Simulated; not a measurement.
# RhMn3NSe3Cd, a composed functional: a self-consistent calculation at fixed positions

Program: an electronic-structure code (development build), plane waves with its own PAW datasets. The cell is a stack of two films. It was generated, and needn't be a real material.

## Input

Lengths are in Å, energies in eV and positions fractional. Keys for the starting density, mixing and convergence are left out.

```yaml
crystal:
  lattice:
    - [4.238106, -0.004269, 0.003971]
    - [-0.0051, 5.056946, 0.002866]
    - [0.007251, 0.004382, 7.742079]
  atoms:
    - { symbol: Rh, position: [0.128645, 0.509008, 0.28727], spin: 1.0 }
    - { symbol: Mn, position: [0.135799, 0.99162, 0.279353], spin: -4.5 }
    - { symbol: Mn, position: [0.632914, 0.731459, 0.102391], spin: 4.5 }
    - { symbol: Mn, position: [0.607785, 0.254364, 0.095954], spin: -4.5 }
    - { symbol: "N", position: [0.614277, 0.006016, 0.29451] }
    - { symbol: Se, position: [0.204626, 0.573739, 0.54946] }
    - { symbol: Se, position: [0.702322, 0.049093, 0.540632] }
    - { symbol: Cd, position: [0.20596, 0.059783, 0.813947] }
    - { symbol: Se, position: [0.699705, 0.574082, 0.818063] }
kpoints:
  mp_grid: { grid: [4, 4, 3], shift: [0.0, 0.5, 0.0] }
magnetization:
  spin_polarized: true
scf:
  occupations: { method: fermi_dirac }
hamiltonian:
  pseudopotentials: { kind: paw }
  xc: { exchange: { b88: 0.11, slater: 0.89 }, correlation: vwn5 }
basis:
  ecutwfc: 420
```

## Result

- Free energy: -42563.6593 eV per cell, -4729.2955 eV per atom (its zero depends on the PAW datasets)
- Energy extrapolated to zero smearing: -42563.5492 eV per cell
- Valence electrons: 135
- k-points at the start of the run: 24
- Spin: collinear
- Total spin moment of the cell: about -3.6 μB

Electrons near each atom are the smooth valence density's integral over a sphere (radii in Å: Rh 1.40, Mn 1.40, N 1.02, Se 1.40, Cd 1.40). The spheres may overlap, only waves up to 11 Å⁻¹ are summed, and the values aren't ionic charges. The spin moments are the program's own, from other spheres that don't overlap.

| Atom | Electrons | Spin moment, μB |
|---|---|---|
| Rh 1 | 16.55 | -0.07 |
| Mn 2 | 14.49 | -2.98 |
| Mn 3 | 14.55 | 2.61 |
| Mn 4 | 14.43 | -2.73 |
| N 5 | 4.88 | 0.06 |
| Se 6 | 15.27 | 0.01 |
| Se 7 | 15.00 | 0.00 |
| Cd 8 | 18.59 | 0.01 |
| Se 9 | 14.94 | -0.01 |

Long-wave Fourier components of the smooth valence density, as its integral over the cell times exp(-iG·r), in electrons:

| h k l | d, Å | Re | Im |
|---|---|---|---|
| 0 0 1 | 7.742 | 0.10 | -10.9 |
| 0 1 0 | 5.057 | 5.39 | 3.14 |
| 1 0 0 | 4.238 | -3.42 | -2.66 |
| 0 1 1 | 4.236 | -0.55 | -1.25 |
| 0 1 -1 | 4.232 | -2.46 | -3.11 |
| 0 0 2 | 3.871 | -16.1 | -3.03 |
| 1 0 1 | 3.720 | -18.1 | 12.0 |
| 1 0 -1 | 3.715 | -13.8 | 17.5 |
| 1 -1 0 | 3.251 | 0.34 | -2.63 |
| 1 1 0 | 3.245 | -3.49 | 0.55 |
| 0 1 2 | 3.075 | -3.78 | 3.81 |
| 0 1 -2 | 3.072 | -5.45 | -4.76 |
| 1 -1 1 | 2.999 | 34.5 | -13.4 |
| 1 -1 -1 | 2.997 | 10.1 | -39.2 |

This state isn't known to be the ground state.
